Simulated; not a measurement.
# GeCs2F6, r2SCAN: a self-consistent calculation at fixed positions

Program: an electronic-structure code (development build), plane waves with its own PAW datasets. The cell is a crystal's, with a point defect. It was generated, and needn't be a real material. It carries a charge of +1 e.

## Input

Lengths are in Å, energies in eV and positions fractional. Keys for the starting density, mixing and convergence are left out.

```yaml
crystal:
  lattice:
    - [0.074675, 4.45786, 4.536855]
    - [4.51996, 0.157253, 4.454276]
    - [4.579696, 4.435018, 0.097517]
  atoms:
    - { symbol: Ge, position: [0.006313, 0.99953, 0.006555] }
    - { symbol: Cs, position: [0.261747, 0.251397, 0.241551] }
    - { symbol: Cs, position: [0.757913, 0.743031, 0.767376] }
    - { symbol: F, position: [0.797416, 0.202703, 0.219718] }
    - { symbol: F, position: [0.204648, 0.79598, 0.206682] }
    - { symbol: F, position: [0.203588, 0.78411, 0.807598] }
    - { symbol: F, position: [0.789558, 0.217245, 0.791053] }
    - { symbol: F, position: [0.228281, 0.206343, 0.771479] }
    - { symbol: F, position: [0.771869, 0.792439, 0.220623] }
kpoints:
  mp_grid: { grid: [4, 4, 4], shift: [0.0, 0.0, 0.5] }
magnetization:
  spin_polarized: false
scf:
  occupations: { method: fermi_dirac }
  lower_state_search: "off"
hamiltonian:
  pseudopotentials: { kind: paw }
  xc: r2scan
total_charge: 1
basis:
  ecutwfc: 500
```

## Result

- Free energy: -20542.7583 eV per cell, -2282.5287 eV per atom (its zero depends on the PAW datasets)
- Energy extrapolated to zero smearing: -20542.6072 eV per cell
- Valence electrons: 73
- k-points at the start of the run: 32
- Spin: not polarised

Electrons near each atom are the smooth valence density's integral over a sphere (radii in Å: Ge 1.40, Cs 1.40, F 0.96). The spheres may overlap, only waves up to 11 Å⁻¹ are summed, and the values aren't ionic charges.

| Atom | Electrons |
|---|---|
| Ge 1 | 14.32 |
| Cs 2 | 6.64 |
| Cs 3 | 6.64 |
| F 4 | 6.66 |
| F 5 | 6.74 |
| F 6 | 6.66 |
| F 7 | 6.64 |
| F 8 | 6.64 |
| F 9 | 6.61 |

Long-wave Fourier components of the smooth valence density, as the integral over the cell of the density times exp(-iG·r), in electrons:

| h k l | d, Å | Re | Im |
|---|---|---|---|
| 1 1 1 | 5.256 | 21.0 | -1.00 |
| 1 0 0 | 5.140 | 20.4 | -0.41 |
| 0 0 1 | 5.102 | 21.4 | -0.73 |
| 0 1 0 | 5.011 | 21.0 | 0.05 |
| 0 1 1 | 4.511 | 14.8 | 0.10 |
| 1 1 0 | 4.444 | 14.3 | 0.20 |
| 1 0 1 | 4.364 | 15.0 | -1.06 |
| 1 1 2 | 3.185 | 8.10 | 0.15 |
| 2 1 1 | 3.179 | 7.45 | -2.93 |
| 1 2 1 | 3.170 | 7.86 | -1.99 |
| 1 0 -1 | 3.162 | 7.36 | -0.59 |
| 1 -1 0 | 3.090 | 7.76 | -1.13 |
| 0 1 -1 | 3.052 | 6.98 | 2.78 |
| 1 2 2 | 2.744 | 8.87 | -0.40 |

This state isn't known to be the ground state.
